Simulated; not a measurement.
# As2Na6, PBE0: a self-consistent calculation at fixed positions

Program: an electronic-structure code (development build), plane waves with its own PAW datasets. The cell matches entry 1010293 of the Crystallography Open Database, at 0.991 times its volume per atom.

## Input

Lengths are in Å, energies in eV and positions fractional. Keys for the starting density, mixing and convergence are left out.

```yaml
crystal:
  lattice:
    - [5.072229, 0.0, 0.0]
    - [-2.536114, 4.392682, 0.0]
    - [0.0, 0.0, 8.954158]
  atoms:
    - { symbol: As, position: [0.3333, 0.6667, 0.25] }
    - { symbol: As, position: [0.6666, 0.3333, 0.75] }
    - { symbol: Na, position: [0.0, 0.0, 0.25] }
    - { symbol: Na, position: [0.0, 0.0, 0.75] }
    - { symbol: Na, position: [0.3333, 0.6667, 0.583] }
    - { symbol: Na, position: [0.6666, 0.3333, 0.083] }
    - { symbol: Na, position: [0.3333, 0.6667, 0.917] }
    - { symbol: Na, position: [0.6667, 0.3334, 0.417] }
kpoints:
  mp_grid: { grid: [3, 3, 1], shift: [0, 0, 0] }
magnetization:
  spin_polarized: false
scf:
  occupations: { method: fermi_dirac }
hamiltonian:
  pseudopotentials: { kind: paw }
  xc: pbe0
basis:
  ecutwfc: 420
```

## Result

The hybrid ran on the mesh above. Its free energy and density were then corrected to a 4×4×2 mesh, by adding the change that a PBE run showed between the two meshes.

- Free energy: -18638.3849 eV per cell, -2329.7981 eV per atom (its zero depends on the PAW datasets)
- Valence electrons: 84
- k-points at the start of the run: 5
- Spin: not polarised

Electrons near each atom are the smooth valence density's integral over a sphere (radii in Å: As 1.40, Na 1.40). The spheres may overlap, only waves up to 11 Å⁻¹ are summed, and the values aren't ionic charges.

| Atom | Electrons |
|---|---|
| As 1 | 13.98 |
| As 2 | 13.98 |
| Na 3 | 8.32 |
| Na 4 | 8.32 |
| Na 5 | 8.27 |
| Na 6 | 8.27 |
| Na 7 | 8.27 |
| Na 8 | 8.27 |

Long-wave Fourier components of the smooth valence density, as its integral over the cell times exp(-iG·r), in electrons:

| h k l | d, Å | Re | Im |
|---|---|---|---|
| 0 0 2 | 4.477 | -25.2 | 0.00 |
| 0 1 0 | 4.393 | -12.5 | 0.00 |
| 1 0 0 | 4.393 | -12.6 | -0.01 |
| 1 -1 0 | 4.393 | -12.6 | -0.01 |
| 0 1 1 | 3.944 | 7.98 | 0.00 |
| 0 1 -1 | 3.944 | -7.98 | 0.00 |
| 1 0 1 | 3.944 | -7.98 | -0.01 |
| 1 0 -1 | 3.944 | 7.97 | 0.00 |
| 1 -1 1 | 3.944 | 7.98 | 0.00 |
| 1 -1 -1 | 3.944 | -7.98 | 0.00 |
| 0 1 2 | 3.135 | -10.1 | 0.00 |
| 0 1 -2 | 3.135 | -10.1 | 0.00 |
| 1 0 2 | 3.135 | -10.1 | 0.01 |
| 1 0 -2 | 3.135 | -10.1 | 0.00 |

This state isn't known to be the ground state.
